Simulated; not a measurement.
# TmMg2Bi2Si2, r2SCAN: a self-consistent calculation at fixed positions

Program: an electronic-structure code (development build), plane waves with its own PAW datasets. The cell is a known structure type with other elements put in, then strained and with its atoms displaced. It was generated, and needn't be a real material.

## Input

Lengths are in Å, energies in eV and positions fractional. Keys for the starting density, mixing and convergence are left out.

```yaml
crystal:
  lattice:
    - [2.415685, 4.209253, -0.006469]
    - [-2.465783, 4.238176, -0.024317]
    - [-2.415227, 1.388647, 9.233064]
  atoms:
    - { symbol: Tm, position: [0.02059, 0.045716, 0.00457] }
    - { symbol: Mg, position: [0.909187, 0.278534, 0.60571] }
    - { symbol: Mg, position: [0.115692, 0.810578, 0.417392] }
    - { symbol: Bi, position: [0.447301, 0.128277, 0.292897] }
    - { symbol: Bi, position: [0.476793, 0.873254, 0.705517] }
    - { symbol: Si, position: [0.732731, 0.454811, 0.259083] }
    - { symbol: Si, position: [0.135791, 0.5993, 0.702517] }
kpoints:
  mp_grid: { grid: [4, 5, 2], shift: [0.5, 0.0, 0.0] }
magnetization:
  spin_polarized: false
scf:
  occupations: { method: methfessel_paxton, width: 0.02 }
  lower_state_search: standard
hamiltonian:
  pseudopotentials: { kind: paw }
  xc: r2scan
basis:
  ecutwfc: 500
```

## Result

- Free energy: -42872.3114 eV per cell, -6124.6159 eV per atom (its zero depends on the PAW datasets)
- Energy extrapolated to zero smearing: -42872.3114 eV per cell
- Valence electrons: 81
- k-points at the start of the run: 20
- Spin: not polarised

Electrons near each atom are the smooth valence density's integral over a sphere (radii in Å: Tm 1.40, Mg 1.40, Bi 1.40, Si 1.40). The spheres may overlap, only waves up to 11 Å⁻¹ are summed, and the values aren't ionic charges.

| Atom | Electrons |
|---|---|
| Tm 1 | 20.71 |
| Mg 2 | 9.09 |
| Mg 3 | 8.96 |
| Bi 4 | 12.98 |
| Bi 5 | 13.04 |
| Si 6 | 3.14 |
| Si 7 | 3.27 |

Long-wave Fourier components of the smooth valence density, as its integral over the cell times exp(-iG·r), in electrons:

| h k l | d, Å | Re | Im |
|---|---|---|---|
| 0 0 1 | 9.247 | -2.71 | 0.33 |
| 0 0 2 | 4.623 | 1.77 | -3.31 |
| 0 1 1 | 4.193 | 4.74 | -8.30 |
| 1 1 0 | 4.180 | 12.0 | -14.9 |
| 1 0 0 | 4.159 | 11.8 | -7.86 |
| 0 1 0 | 4.073 | 29.7 | -5.05 |
| 1 1 1 | 4.032 | 26.9 | -4.26 |
| 1 0 -1 | 4.021 | 16.0 | -1.26 |
| 1 1 -1 | 3.619 | -2.82 | -3.81 |
| 0 1 2 | 3.607 | 3.17 | -0.04 |
| 1 0 1 | 3.600 | 7.84 | 1.93 |
| 0 1 -1 | 3.389 | 17.6 | -2.89 |
| 1 1 2 | 3.349 | 15.2 | -3.04 |
| 1 0 -2 | 3.347 | 26.8 | 1.85 |

This state isn't known to be the ground state.
